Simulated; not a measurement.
# AgBiSe2, r2SCAN: a self-consistent calculation at fixed positions

Program: an electronic-structure code (development build), plane waves with its own PAW datasets. The cell is strained, with displaced atoms. It was generated, and needn't be a real material.

## Input

Lengths are in Å, energies in eV and positions fractional. Keys for the starting density, mixing and convergence are left out.

```yaml
crystal:
  lattice:
    - [1.240798, -3.996169, 5.7e-05]
    - [6.4e-05, 2.190795, -3.565041]
    - [5.814255, 3.996178, -0.000179]
  atoms:
    - { symbol: Ag, position: [0.986972, 0.984472, 0.980348] }
    - { symbol: Bi, position: [0.522927, 0.465241, 0.485342] }
    - { symbol: Se, position: [0.186208, 0.678209, 0.781362] }
    - { symbol: Se, position: [0.737366, 0.190297, 0.231692] }
kpoints:
  mp_grid: { grid: [5, 5, 3], shift: [0.0, 0.0, 0.0] }
magnetization:
  spin_polarized: false
scf:
  occupations: { method: fermi_dirac, width: 0.1337 }
  lower_state_search: "off"
hamiltonian:
  pseudopotentials: { kind: paw }
  xc: r2scan
basis:
  ecutwfc: 500
```

## Result

- Free energy: -30972.3179 eV per cell, -7743.0795 eV per atom (its zero depends on the PAW datasets)
- Energy extrapolated to zero smearing: -30972.3106 eV per cell
- Valence electrons: 66
- k-points at the start of the run: 38
- Spin: not polarised

Electrons near each atom are the smooth valence density's integral over a sphere (radii in Å: Ag 1.40, Bi 1.40, Se 1.40). The spheres may overlap, only waves up to 11 Å⁻¹ are summed, and the values aren't ionic charges.

| Atom | Electrons |
|---|---|
| Ag 1 | 17.97 |
| Bi 2 | 12.62 |
| Se 3 | 15.04 |
| Se 4 | 15.00 |

Long-wave Fourier components of the smooth valence density, as the integral over the cell of the density times exp(-iG·r), in electrons:

| h k l | d, Å | Re | Im |
|---|---|---|---|
| 0 0 1 | 6.628 | 9.03 | 0.81 |
| 1 -1 -1 | 3.565 | -0.88 | 2.92 |
| 1 0 0 | 3.565 | 8.71 | 3.33 |
| 0 1 0 | 3.565 | 4.23 | -1.01 |
| 0 1 1 | 3.405 | 0.05 | -2.79 |
| 1 -1 0 | 3.405 | -0.99 | 0.67 |
| 1 0 -1 | 3.405 | 0.85 | -8.86 |
| 0 0 2 | 3.314 | -0.42 | 6.72 |
| 1 -1 -2 | 2.928 | 37.9 | -8.98 |
| 1 0 1 | 2.928 | 40.8 | 6.40 |
| 0 1 -1 | 2.928 | 38.9 | 9.87 |
| 0 1 2 | 2.679 | -0.53 | -0.57 |
| 1 0 -2 | 2.679 | -3.73 | -2.60 |
| 1 -1 1 | 2.679 | 4.28 | 3.22 |

This state isn't known to be the ground state.
